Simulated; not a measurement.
# S4As3Ta, HSE06: a self-consistent calculation at fixed positions

Program: an electronic-structure code (development build), plane waves with its own PAW datasets. The cell is a known structure type with other elements put in, then strained and with its atoms displaced. It was generated, and needn't be a real material.

## Input

Lengths are in Å, energies in eV and positions fractional. Keys for the starting density, mixing and convergence are left out.

```yaml
crystal:
  lattice:
    - [-3.73728, 3.643365, 3.717282]
    - [3.679505, -3.678259, 3.694399]
    - [3.751538, 3.692517, -3.752175]
  atoms:
    - { symbol: S, position: [0.405582, 0.411235, 0.421875] }
    - { symbol: S, position: [0.626478, 0.008064, 0.017163] }
    - { symbol: S, position: [0.981735, 0.981093, 0.632465] }
    - { symbol: S, position: [0.995749, 0.61714, 0.003101] }
    - { symbol: As, position: [0.999688, 0.481565, 0.496906] }
    - { symbol: As, position: [0.473592, 0.947326, 0.477252] }
    - { symbol: As, position: [0.491804, 0.475783, 0.985522] }
    - { symbol: Ta, position: [0.011212, 0.021963, 0.012386] }
kpoints:
  mp_grid: { grid: [2, 2, 2], shift: [0, 0, 0] }
magnetization:
  spin_polarized: false
scf:
  occupations: { method: fermi_dirac, width: 0.057 }
hamiltonian:
  pseudopotentials: { kind: paw }
  xc: hse06
basis:
  ecutwfc: 420
```

## Result

The hybrid ran on the mesh above. Its free energy and density were then corrected to a 4×4×4 mesh, by adding the change that a PBE run showed between the two meshes.

- Free energy: -28110.0218 eV per cell, -3513.7527 eV per atom (its zero depends on the PAW datasets)
- Valence electrons: 82
- k-points at the start of the run: 8
- Spin: not polarised

Electrons near each atom are the smooth valence density's integral over a sphere (radii in Å: S 1.32, As 1.40, Ta 1.40). The spheres may overlap, only waves up to 11 Å⁻¹ are summed, and the values aren't ionic charges.

| Atom | Electrons |
|---|---|
| S 1 | 5.07 |
| S 2 | 5.13 |
| S 3 | 5.23 |
| S 4 | 5.11 |
| As 5 | 13.38 |
| As 6 | 13.37 |
| As 7 | 13.37 |
| Ta 8 | 10.94 |

Long-wave Fourier components of the smooth valence density, as its integral over the cell times exp(-iG·r), in electrons:

| h k l | d, Å | Re | Im |
|---|---|---|---|
| 1 0 -1 | 5.288 | -0.01 | 0.97 |
| 0 1 -1 | 5.238 | 0.28 | -2.70 |
| 0 0 1 | 5.230 | -0.86 | -1.02 |
| 1 -1 0 | 5.210 | -0.27 | 3.01 |
| 0 1 0 | 5.207 | -1.64 | 0.35 |
| 1 0 0 | 5.189 | -0.66 | -2.09 |
| 1 -1 -1 | 3.715 | 29.8 | -7.30 |
| 1 1 -1 | 3.705 | 30.9 | 4.60 |
| 1 -1 1 | 3.668 | 31.1 | -0.35 |
| 1 0 -2 | 3.050 | -5.89 | 7.91 |
| 1 1 -2 | 3.049 | -5.58 | 3.19 |
| 2 -1 -1 | 3.033 | -3.64 | -4.40 |
| 0 1 -2 | 3.027 | -5.78 | 5.86 |
| 2 0 -1 | 3.026 | -3.68 | -8.43 |

This state isn't known to be the ground state.
